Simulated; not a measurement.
# H3MgK, PBE: a self-consistent calculation at fixed positions

Program: an electronic-structure code (development build), plane waves with its own PAW datasets. The cell is strained, with displaced atoms. It was generated, and needn't be a real material.

## Input

Lengths are in Å, energies in eV and positions fractional. Keys for the starting density, mixing and convergence are left out.

```yaml
crystal:
  lattice:
    - [3.977551, -0.01989, 0.015032]
    - [-0.01989, 4.003297, 0.001311]
    - [0.015032, 0.001311, 3.949042]
  atoms:
    - { symbol: H, position: [0.001663, 0.5045, 0.465759] }
    - { symbol: H, position: [0.541209, 0.982144, 0.51549] }
    - { symbol: H, position: [0.506439, 0.492543, 0.032558] }
    - { symbol: Mg, position: [0.470132, 0.465291, 0.483195] }
    - { symbol: K, position: [0.049263, 0.028813, 0.009491] }
kpoints:
  mp_grid: { grid: [5, 5, 5], shift: [0.0, 0.5, 0.0] }
magnetization:
  spin_polarized: false
scf:
  occupations: { method: fermi_dirac, width: 0.0472 }
  lower_state_search: "off"
hamiltonian:
  pseudopotentials: { kind: paw }
  xc: pbe
basis:
  ecutwfc: 420
```

## Result

- Free energy: -3510.1726 eV per cell, -702.0345 eV per atom (its zero depends on the PAW datasets)
- Energy extrapolated to zero smearing: -3510.1726 eV per cell
- Valence electrons: 22
- k-points at the start of the run: 63
- Spin: not polarised

Electrons near each atom are the smooth valence density's integral over a sphere (radii in Å: H 0.66, Mg 1.40, K 1.40). The spheres may overlap, only waves up to 11 Å⁻¹ are summed, and the values aren't ionic charges.

| Atom | Electrons |
|---|---|
| H 1 | 0.67 |
| H 2 | 0.66 |
| H 3 | 0.68 |
| Mg 4 | 9.07 |
| K 5 | 7.89 |

Long-wave Fourier components of the smooth valence density, as its integral over the cell times exp(-iG·r), in electrons:

| h k l | d, Å | Re | Im |
|---|---|---|---|
| 0 1 0 | 4.003 | -2.51 | -2.77 |
| 1 0 0 | 3.977 | -2.72 | -3.12 |
| 0 0 1 | 3.949 | -2.55 | -1.52 |
| 1 -1 0 | 2.836 | 10.9 | -0.62 |
| 1 0 1 | 2.813 | 10.2 | 0.09 |
| 0 1 1 | 2.812 | 10.3 | 1.35 |
| 0 1 -1 | 2.810 | 10.8 | -0.35 |
| 1 1 0 | 2.808 | 9.74 | 0.66 |
| 1 0 -1 | 2.792 | 10.6 | -0.68 |
| 1 -1 1 | 2.309 | -0.79 | -1.51 |
| 1 -1 -1 | 2.298 | -0.67 | 0.40 |
| 1 1 1 | 2.295 | -0.46 | -5.19 |
| 1 1 -1 | 2.282 | -0.81 | -3.42 |
| 0 2 0 | 2.002 | 9.48 | 1.54 |

This state isn't known to be the ground state.
